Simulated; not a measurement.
# Te2Mo, a composed functional: a self-consistent calculation at fixed positions

Program: an electronic-structure code (development build), plane waves with its own PAW datasets. The cell is a known structure type with other elements put in, at an estimated volume. It was generated, and needn't be a real material.

## Input

Lengths are in Å, energies in eV and positions fractional. Keys for the starting density, mixing and convergence are left out.

```yaml
crystal:
  lattice:
    - [3.538855, 0.0, 0.0]
    - [-1.769428, 3.064743, 0.0]
    - [-1.769428, 1.021581, 6.948713]
  atoms:
    - { symbol: Te, position: [0.7497, 0.2503, 0.249] }
    - { symbol: Mo, position: [0.3333, 0.6667, 0.0] }
    - { symbol: Te, position: [0.5833, 0.4167, 0.75] }
kpoints:
  mp_grid: { grid: [6, 6, 3], shift: [0.5, 0.5, 0.5] }
magnetization:
  spin_polarized: false
scf:
  occupations: { method: fermi_dirac }
  lower_state_search: "off"
hamiltonian:
  pseudopotentials: { kind: paw }
  xc:
    exchange: { pbe: { weight: 1.0, kappa: 0.526, mu: 0.1797 } }
    correlation: lda
basis:
  ecutwfc: 420
```

## Result

- Free energy: -18965.9974 eV per cell, -6321.9991 eV per atom (its zero depends on the PAW datasets)
- Energy extrapolated to zero smearing: -18965.9960 eV per cell
- Valence electrons: 46
- k-points at the start of the run: 33
- Spin: not polarised

Electrons near each atom are the smooth valence density's integral over a sphere (radii in Å: Te 1.40, Mo 1.40). The spheres may overlap, only waves up to 11 Å⁻¹ are summed, and the values aren't ionic charges.

| Atom | Electrons |
|---|---|
| Te 1 | 14.31 |
| Mo 2 | 12.81 |
| Te 3 | 14.30 |

Long-wave Fourier components of the smooth valence density, as its integral over the cell times exp(-iG·r), in electrons:

| h k l | d, Å | Re | Im |
|---|---|---|---|
| 0 0 1 | 6.949 | 12.4 | 0.00 |
| 0 0 2 | 3.474 | -12.2 | -0.13 |
| 0 1 0 | 3.032 | -12.2 | -7.48 |
| 1 0 0 | 3.032 | -12.2 | 7.48 |
| 1 -1 -1 | 3.032 | -12.2 | -7.48 |
| 0 1 1 | 2.940 | -8.43 | -1.46 |
| 1 0 -1 | 2.940 | -8.43 | 1.46 |
| 1 -1 0 | 2.940 | -8.43 | -1.46 |
| 1 0 1 | 2.642 | 0.88 | -13.0 |
| 0 1 -1 | 2.642 | 0.88 | 13.0 |
| 1 -1 -2 | 2.642 | 0.87 | 13.0 |
| 0 1 2 | 2.469 | 3.64 | 16.9 |
| 1 0 -2 | 2.469 | 3.64 | -16.9 |
| 1 -1 1 | 2.469 | 3.63 | 16.9 |

This state isn't known to be the ground state.
